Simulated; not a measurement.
# H6Gd2, r2SCAN: a self-consistent calculation at fixed positions

Program: an electronic-structure code (development build), plane waves with its own PAW datasets. The cell is a known structure type with other elements put in, at an estimated volume. It was generated, and needn't be a real material.

## Input

Lengths are in Å, energies in eV and positions fractional. Keys for the starting density, mixing and convergence are left out.

```yaml
crystal:
  lattice:
    - [3.5444253, 0.0, 3.5444253]
    - [0.0, 3.5444253, 0.0]
    - [3.5444253, 0.0, -3.5444253]
  atoms:
    - { symbol: H, position: [0.25, 0.5, 0.75] }
    - { symbol: H, position: [0.75, 0.5, 0.25] }
    - { symbol: H, position: [0.0, 0.0, 0.5] }
    - { symbol: H, position: [0.5, 0.0, 0.0] }
    - { symbol: H, position: [0.25, 0.5, 0.25] }
    - { symbol: H, position: [0.75, 0.5, 0.75] }
    - { symbol: Gd, position: [0.0, 0.0, 0.0] }
    - { symbol: Gd, position: [0.5, 0.0, 0.5] }
kpoints:
  mp_grid: { grid: [4, 5, 4], shift: [0.5, 0.5, 0.5] }
magnetization:
  spin_polarized: true
scf:
  occupations: { method: fermi_dirac }
hamiltonian:
  pseudopotentials: { kind: paw }
  xc: r2scan
basis:
  ecutwfc: 500
```

## Result

- Free energy: -18791.2608 eV per cell, -2348.9076 eV per atom (its zero depends on the PAW datasets)
- Energy extrapolated to zero smearing: -18791.2597 eV per cell
- Valence electrons: 42
- k-points at the start of the run: 9
- Spin: collinear
- Total spin moment of the cell: about 14.0 μB

Electrons near each atom are the smooth valence density's integral over a sphere (radii in Å: H 0.66, Gd 1.40). The spheres may overlap, only waves up to 11 Å⁻¹ are summed, and the values aren't ionic charges. The spin moments are the program's own, from other spheres that don't overlap.

| Atom | Electrons | Spin moment, μB |
|---|---|---|
| H 1 | 0.63 | -0.03 |
| H 2 | 0.63 | -0.03 |
| H 3 | 0.63 | -0.03 |
| H 4 | 0.63 | -0.03 |
| H 5 | 0.63 | -0.03 |
| H 6 | 0.63 | -0.03 |
| Gd 7 | 15.54 | 6.95 |
| Gd 8 | 15.54 | 6.95 |

Long-wave Fourier components of the smooth valence density, as the integral over the cell of the density times exp(-iG·r), in electrons:

| h k l | d, Å | Re | Im |
|---|---|---|---|
| 0 1 0 | 3.544 | 21.7 | 0.00 |
| 1 0 1 | 3.544 | 21.7 | 0.00 |
| 1 0 -1 | 3.544 | 21.7 | 0.00 |
| 0 0 2 | 2.506 | 16.3 | 0.00 |
| 1 1 1 | 2.506 | 16.2 | 0.00 |
| 1 1 -1 | 2.506 | 16.2 | 0.00 |
| 1 -1 1 | 2.506 | 16.2 | 0.00 |
| 1 -1 -1 | 2.506 | 16.2 | 0.00 |
| 2 0 0 | 2.506 | 16.3 | 0.00 |
| 0 1 2 | 2.046 | 16.5 | 0.00 |
| 0 1 -2 | 2.046 | 16.5 | 0.00 |
| 2 1 0 | 2.046 | 16.5 | 0.00 |
| 2 -1 0 | 2.046 | 16.5 | 0.00 |
| 0 2 0 | 1.772 | 12.8 | 0.00 |

This state isn't known to be the ground state.
